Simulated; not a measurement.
# K2TeBr6, a composed functional: a self-consistent calculation at fixed positions

Program: an electronic-structure code (development build), plane waves with its own PAW datasets. The cell is strained, with displaced atoms. It was generated, and needn't be a real material.

## Input

Lengths are in Å, energies in eV and positions fractional. Keys for the starting density, mixing and convergence are left out.

```yaml
crystal:
  lattice:
    - [-0.067759, 5.492963, 5.373166]
    - [5.493306, -0.080922, 5.386329]
    - [5.382893, 5.395713, 0.02949]
  atoms:
    - { symbol: K, position: [0.271792, 0.210679, 0.253788] }
    - { symbol: K, position: [0.754328, 0.751314, 0.762304] }
    - { symbol: Te, position: [0.999049, 0.972618, 0.022461] }
    - { symbol: Br, position: [0.778827, 0.2483, 0.236111] }
    - { symbol: Br, position: [0.280376, 0.750183, 0.235549] }
    - { symbol: Br, position: [0.27721, 0.72799, 0.744554] }
    - { symbol: Br, position: [0.783278, 0.263155, 0.718681] }
    - { symbol: Br, position: [0.230515, 0.277111, 0.732544] }
    - { symbol: Br, position: [0.778433, 0.73487, 0.246632] }
kpoints:
  mp_grid: { grid: [3, 3, 3], shift: [0.0, 0.5, 0.0] }
magnetization:
  spin_polarized: false
scf:
  occupations: { method: fermi_dirac }
  lower_state_search: "off"
hamiltonian:
  pseudopotentials: { kind: paw }
  xc: { exchange: b88, correlation: pbe }
basis:
  ecutwfc: 420
```

## Result

- Free energy: -26863.7040 eV per cell, -2984.8560 eV per atom (its zero depends on the PAW datasets)
- Energy extrapolated to zero smearing: -26863.7039 eV per cell
- Valence electrons: 76
- k-points at the start of the run: 14
- Spin: not polarised

Electrons near each atom are the smooth valence density's integral over a sphere (radii in Å: K 1.40, Te 1.40, Br 1.40). The spheres may overlap, only waves up to 11 Å⁻¹ are summed, and the values aren't ionic charges.

| Atom | Electrons |
|---|---|
| K 1 | 7.77 |
| K 2 | 7.77 |
| Te 3 | 13.84 |
| Br 4 | 6.04 |
| Br 5 | 6.04 |
| Br 6 | 6.02 |
| Br 7 | 6.02 |
| Br 8 | 6.04 |
| Br 9 | 6.13 |

Long-wave Fourier components of the smooth valence density, as its integral over the cell times exp(-iG·r), in electrons:

| h k l | d, Å | Re | Im |
|---|---|---|---|
| 0 1 0 | 6.358 | 12.6 | 2.39 |
| 1 0 0 | 6.338 | 14.8 | -0.13 |
| 1 1 1 | 6.236 | 12.3 | 0.46 |
| 0 0 1 | 6.191 | 13.0 | -1.73 |
| 1 0 1 | 5.483 | 9.31 | -0.09 |
| 0 1 1 | 5.470 | 9.75 | -0.64 |
| 1 1 0 | 5.365 | 8.95 | -1.20 |
| 1 -1 0 | 3.937 | 14.2 | -0.74 |
| 1 2 1 | 3.845 | 14.0 | 2.47 |
| 2 1 1 | 3.841 | 15.0 | 0.24 |
| 0 1 -1 | 3.828 | 14.2 | 7.95 |
| 1 0 -1 | 3.815 | 14.4 | 1.20 |
| 1 1 2 | 3.811 | 14.4 | -1.92 |
| 0 2 1 | 3.329 | 5.82 | 1.56 |

This state isn't known to be the ground state.
